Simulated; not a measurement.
# Gd4Sn2S10, r2SCAN: a self-consistent calculation at fixed positions

Program: an electronic-structure code (development build), plane waves with its own PAW datasets. The cell is strained, with displaced atoms. It was generated, and needn't be a real material.

## Input

Lengths are in Å, energies in eV and positions fractional. Keys for the starting density, mixing and convergence are left out.

```yaml
crystal:
  lattice:
    - [7.720404, -0.091883, -0.038295]
    - [-0.134147, 11.283631, 0.186642]
    - [-0.018926, 0.063179, 3.828933]
  atoms:
    - { symbol: Gd, position: [0.474336, 0.171744, 0.486251] }
    - { symbol: Gd, position: [0.530187, 0.834443, 0.479525] }
    - { symbol: Gd, position: [0.963125, 0.333562, 0.484818] }
    - { symbol: Gd, position: [0.081702, 0.659452, 0.486293] }
    - { symbol: Sn, position: [0.004376, 0.990922, 0.061936] }
    - { symbol: Sn, position: [0.516181, 0.496501, 0.989984] }
    - { symbol: S, position: [0.807441, 0.102207, 0.535712] }
    - { symbol: S, position: [0.160803, 0.904888, 0.477153] }
    - { symbol: S, position: [0.322176, 0.414038, 0.551341] }
    - { symbol: S, position: [0.704936, 0.607666, 0.512445] }
    - { symbol: S, position: [0.178665, 0.200996, 0.008374] }
    - { symbol: S, position: [0.834525, 0.805937, 0.967755] }
    - { symbol: S, position: [0.641094, 0.302098, 0.941395] }
    - { symbol: S, position: [0.328145, 0.695328, 0.972508] }
    - { symbol: S, position: [0.502105, 0.993693, 0.955123] }
    - { symbol: S, position: [0.985392, 0.488587, 0.996461] }
kpoints:
  mp_grid: { grid: [3, 2, 5], shift: [0.5, 0.0, 0.5] }
magnetization:
  spin_polarized: false
scf:
  occupations: { method: fermi_dirac, width: 0.0308 }
  lower_state_search: standard
hamiltonian:
  pseudopotentials: { kind: paw }
  xc: r2scan
basis:
  ecutwfc: 500
```

## Result

- Free energy: -58510.4254 eV per cell, -3656.9016 eV per atom (its zero depends on the PAW datasets)
- Energy extrapolated to zero smearing: -58510.3904 eV per cell
- Valence electrons: 160
- k-points at the start of the run: 16
- Spin: not polarised

Electrons near each atom are the smooth valence density's integral over a sphere (radii in Å: Gd 1.40, Sn 1.40, S 1.32). The spheres may overlap, only waves up to 11 Å⁻¹ are summed, and the values aren't ionic charges.

| Atom | Electrons |
|---|---|
| Gd 1 | 15.84 |
| Gd 2 | 15.80 |
| Gd 3 | 15.83 |
| Gd 4 | 15.80 |
| Sn 5 | 12.31 |
| Sn 6 | 12.20 |
| S 7 | 5.33 |
| S 8 | 5.55 |
| S 9 | 5.38 |
| S 10 | 5.28 |
| S 11 | 5.32 |
| S 12 | 5.33 |
| S 13 | 5.48 |
| S 14 | 5.45 |
| S 15 | 5.44 |
| S 16 | 5.48 |

Long-wave Fourier components of the smooth valence density, as its integral over the cell times exp(-iG·r), in electrons:

| h k l | d, Å | Re | Im |
|---|---|---|---|
| 0 1 0 | 11.277 | -1.17 | -0.12 |
| 1 0 0 | 7.718 | -1.94 | -2.27 |
| 1 -1 0 | 6.441 | -10.1 | 0.58 |
| 1 1 0 | 6.301 | -1.75 | 2.27 |
| 0 2 0 | 5.638 | -5.36 | 2.49 |
| 1 -2 0 | 4.605 | 10.5 | 0.56 |
| 1 2 0 | 4.503 | -4.45 | 3.35 |
| 2 0 0 | 3.859 | 51.2 | -7.85 |
| 0 0 1 | 3.827 | -23.9 | -2.64 |
| 0 3 0 | 3.759 | -0.42 | 4.03 |
| 2 -1 0 | 3.678 | -12.1 | 6.85 |
| 0 1 1 | 3.661 | 1.38 | -4.36 |
| 2 1 0 | 3.625 | 17.8 | -3.21 |
| 0 1 -1 | 3.588 | -1.53 | 5.04 |

This state isn't known to be the ground state.
